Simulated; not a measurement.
# Ga8Sr4, r2SCAN with spin-orbit coupling: a self-consistent calculation at fixed positions

Program: an electronic-structure code (development build), plane waves with its own PAW datasets. The cell is a known structure type with other elements put in, then strained and with its atoms displaced. It was generated, and needn't be a real material.

## Input

Lengths are in Å, energies in eV and positions fractional. Keys for the starting density, mixing and convergence are left out.

```yaml
crystal:
  lattice:
    - [4.426984, -0.009871, 0.011865]
    - [-2.22204, 3.835068, -0.006464]
    - [0.048648, -0.002517, 18.24603]
  atoms:
    - { symbol: Ga, position: [0.353796, 0.62006, 0.158918] }
    - { symbol: Ga, position: [0.654203, 0.30242, 0.664775] }
    - { symbol: Ga, position: [0.310577, 0.6877, 0.337265] }
    - { symbol: Ga, position: [0.695665, 0.273889, 0.840197] }
    - { symbol: Sr, position: [0.947298, 0.973157, 0.985232] }
    - { symbol: Sr, position: [0.078545, 0.016905, 0.507852] }
    - { symbol: Ga, position: [0.227033, 0.638676, 0.599855] }
    - { symbol: Ga, position: [0.715116, 0.41858, 0.108567] }
    - { symbol: Ga, position: [0.27398, 0.676239, 0.89647] }
    - { symbol: Ga, position: [0.620497, 0.214463, 0.388204] }
    - { symbol: Sr, position: [0.015395, 0.001558, 0.242463] }
    - { symbol: Sr, position: [0.948097, 0.047557, 0.726569] }
kpoints:
  mp_grid: { grid: [5, 5, 1], shift: [0.0, 0.5, 0.0] }
magnetization:
  noncollinear: true
  spin_orbit: true
scf:
  occupations: { method: gaussian, width: 0.0543 }
hamiltonian:
  pseudopotentials: { kind: paw_fr }
  xc: r2scan
basis:
  ecutwfc: 500
```

## Result

- Free energy: -44505.8900 eV per cell, -3708.8242 eV per atom (its zero depends on the PAW datasets)
- Energy extrapolated to zero smearing: -44505.8835 eV per cell
- Valence electrons: 144
- k-points at the start of the run: 13
- Spin: spinor wavefunctions, with every site's spin moment under 0.01 μB

Electrons near each atom are the smooth valence density's integral over a sphere (radii in Å: Ga 1.40, Sr 1.40). The spheres may overlap, only waves up to 11 Å⁻¹ are summed, and the values aren't ionic charges.

| Atom | Electrons |
|---|---|
| Ga 1 | 12.09 |
| Ga 2 | 12.21 |
| Ga 3 | 12.09 |
| Ga 4 | 12.00 |
| Sr 5 | 8.05 |
| Sr 6 | 8.09 |
| Ga 7 | 12.12 |
| Ga 8 | 12.01 |
| Ga 9 | 12.07 |
| Ga 10 | 12.06 |
| Sr 11 | 8.12 |
| Sr 12 | 8.23 |

Long-wave Fourier components of the smooth valence density, as the integral over the cell of the density times exp(-iG·r), in electrons:

| h k l | d, Å | Re | Im |
|---|---|---|---|
| 0 0 1 | 18.246 | -0.41 | 0.33 |
| 0 0 2 | 9.123 | -10.0 | -2.36 |
| 0 0 3 | 6.082 | 2.11 | 4.92 |
| 0 0 4 | 4.561 | -39.8 | 4.69 |
| 1 -1 0 | 3.840 | -30.3 | 1.77 |
| 0 1 0 | 3.830 | -10.8 | -2.74 |
| 1 0 0 | 3.825 | -6.71 | -2.41 |
| 1 -1 1 | 3.762 | 11.3 | -5.86 |
| 1 -1 -1 | 3.754 | 0.76 | 11.9 |
| 0 1 -1 | 3.749 | -21.2 | 1.39 |
| 0 1 1 | 3.748 | 3.88 | 8.35 |
| 1 0 1 | 3.748 | -8.68 | 15.4 |
| 1 0 -1 | 3.741 | 10.8 | 1.17 |
| 0 0 5 | 3.649 | -5.75 | 8.23 |

This state isn't known to be the ground state.
